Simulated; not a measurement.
# Pd4Pb2La4, PBE: a self-consistent calculation at fixed positions

Program: an electronic-structure code (development build), plane waves with its own PAW datasets. The cell is strained, with displaced atoms. It was generated, and needn't be a real material.

## Input

Lengths are in Å, energies in eV and positions fractional. Keys for the starting density, mixing and convergence are left out.

```yaml
crystal:
  lattice:
    - [8.051866, 0.032964, -0.009584]
    - [0.032964, 8.120281, -0.047284]
    - [-0.004741, -0.023393, 4.025329]
  atoms:
    - { symbol: Pd, position: [0.410256, 0.896386, 0.946309] }
    - { symbol: Pd, position: [0.125748, 0.372373, 0.99792] }
    - { symbol: Pd, position: [0.58877, 0.09334, 0.04989] }
    - { symbol: Pd, position: [0.926364, 0.62976, 0.971724] }
    - { symbol: Pb, position: [0.009336, 0.028584, 0.908266] }
    - { symbol: Pb, position: [0.490453, 0.502059, 0.037745] }
    - { symbol: La, position: [0.195264, 0.665118, 0.525358] }
    - { symbol: La, position: [0.342991, 0.168732, 0.47154] }
    - { symbol: La, position: [0.817822, 0.288267, 0.488586] }
    - { symbol: La, position: [0.682297, 0.80451, 0.416254] }
kpoints:
  mp_grid: { grid: [3, 3, 5], shift: [0.5, 0.5, 0.0] }
magnetization:
  spin_polarized: false
scf:
  occupations: { method: methfessel_paxton, width: 0.0584 }
  lower_state_search: "off"
hamiltonian:
  pseudopotentials: { kind: paw }
  xc: pbe
basis:
  ecutwfc: 420
```

## Result

- Free energy: -76710.2429 eV per cell, -7671.0243 eV per atom (its zero depends on the PAW datasets)
- Energy extrapolated to zero smearing: -76710.2429 eV per cell
- Valence electrons: 144
- k-points at the start of the run: 23
- Spin: not polarised

Electrons near each atom are the smooth valence density's integral over a sphere (radii in Å: Pd 1.40, Pb 1.40, La 1.40). The spheres may overlap, only waves up to 11 Å⁻¹ are summed, and the values aren't ionic charges.

| Atom | Electrons |
|---|---|
| Pd 1 | 17.63 |
| Pd 2 | 17.30 |
| Pd 3 | 17.71 |
| Pd 4 | 17.29 |
| Pb 5 | 12.08 |
| Pb 6 | 12.09 |
| La 7 | 8.23 |
| La 8 | 8.30 |
| La 9 | 8.19 |
| La 10 | 8.23 |

Long-wave Fourier components of the smooth valence density, as its integral over the cell times exp(-iG·r), in electrons:

| h k l | d, Å | Re | Im |
|---|---|---|---|
| 0 1 0 | 8.120 | 4.71 | -1.44 |
| 1 0 0 | 8.052 | -3.59 | -5.65 |
| 1 1 0 | 5.741 | -24.7 | 3.83 |
| 1 -1 0 | 5.694 | -19.2 | 5.25 |
| 0 2 0 | 4.060 | 10.7 | -6.93 |
| 2 0 0 | 4.026 | 25.0 | -0.99 |
| 0 0 1 | 4.025 | 49.1 | 2.41 |
| 1 2 0 | 3.637 | 6.58 | -8.83 |
| 0 1 -1 | 3.623 | 5.81 | -3.30 |
| 2 1 0 | 3.619 | -12.0 | 4.38 |
| 1 -2 0 | 3.613 | -23.6 | 1.82 |
| 1 0 -1 | 3.604 | -7.11 | -14.9 |
| 1 0 1 | 3.597 | 5.90 | 6.42 |
| 2 -1 0 | 3.595 | 21.1 | -1.78 |

This state isn't known to be the ground state.
